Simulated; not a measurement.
# O7C4Te, r2SCAN: a self-consistent calculation at fixed positions

Program: an electronic-structure code (development build), plane waves with its own PAW datasets. The cell is a known structure type with other elements put in, then strained and with its atoms displaced. It was generated, and needn't be a real material.

## Input

Lengths are in Å, energies in eV and positions fractional. Keys for the starting density, mixing and convergence are left out.

```yaml
crystal:
  lattice:
    - [0.003941, 3.763302, 3.791936]
    - [3.873709, -0.042663, 3.838539]
    - [3.840489, 3.776685, -0.009443]
  atoms:
    - { symbol: O, position: [0.776519, 0.772832, 0.735591] }
    - { symbol: O, position: [0.736174, 0.250889, 0.264377] }
    - { symbol: O, position: [0.742101, 0.249463, 0.784066] }
    - { symbol: O, position: [0.231446, 0.696229, 0.772134] }
    - { symbol: O, position: [0.252549, 0.740093, 0.222778] }
    - { symbol: O, position: [0.756472, 0.742049, 0.255037] }
    - { symbol: O, position: [0.276029, 0.258927, 0.724735] }
    - { symbol: C, position: [0.600913, 0.634871, 0.626294] }
    - { symbol: C, position: [0.138861, 0.59309, 0.635699] }
    - { symbol: C, position: [0.578336, 0.623194, 0.131398] }
    - { symbol: C, position: [0.600204, 0.18287, 0.630606] }
    - { symbol: Te, position: [0.037779, 0.006073, 0.002355] }
kpoints:
  mp_grid: { grid: [4, 4, 4], shift: [0.0, 0.0, 0.5] }
magnetization:
  spin_polarized: false
scf:
  occupations: { method: cold, width: 0.0312 }
  lower_state_search: "off"
hamiltonian:
  pseudopotentials: { kind: paw }
  xc: r2scan
basis:
  ecutwfc: 500
```

## Result

- Free energy: -11944.8645 eV per cell, -995.4054 eV per atom (its zero depends on the PAW datasets)
- Energy extrapolated to zero smearing: -11944.8644 eV per cell
- Valence electrons: 74
- k-points at the start of the run: 32
- Spin: not polarised

Electrons near each atom are the smooth valence density's integral over a sphere (radii in Å: O 0.95, C 1.06, Te 1.40). The spheres may overlap, only waves up to 11 Å⁻¹ are summed, and the values aren't ionic charges.

| Atom | Electrons |
|---|---|
| O 1 | 5.63 |
| O 2 | 5.77 |
| O 3 | 5.78 |
| O 4 | 5.86 |
| O 5 | 6.13 |
| O 6 | 5.67 |
| O 7 | 6.07 |
| C 8 | 3.59 |
| C 9 | 4.26 |
| C 10 | 3.88 |
| C 11 | 4.09 |
| Te 12 | 15.69 |

Long-wave Fourier components of the smooth valence density, as its integral over the cell times exp(-iG·r), in electrons:

| h k l | d, Å | Re | Im |
|---|---|---|---|
| 0 1 0 | 4.460 | 4.83 | 7.69 |
| 0 0 1 | 4.409 | 8.72 | 8.99 |
| 1 1 1 | 4.394 | 6.45 | -12.4 |
| 1 0 0 | 4.388 | 6.26 | 5.17 |
| 0 1 1 | 3.855 | 17.0 | -0.25 |
| 1 1 0 | 3.820 | 16.6 | 2.69 |
| 1 0 1 | 3.791 | 16.0 | -2.83 |
| 1 2 1 | 2.726 | 4.70 | -3.77 |
| 1 -1 0 | 2.713 | 4.26 | -1.35 |
| 0 1 -1 | 2.711 | 4.07 | 1.92 |
| 1 0 -1 | 2.700 | 4.15 | -2.81 |
| 1 1 2 | 2.693 | 4.62 | -4.05 |
| 2 1 1 | 2.671 | 2.40 | -2.55 |
| 0 2 1 | 2.333 | 9.20 | -2.54 |

This state isn't known to be the ground state.
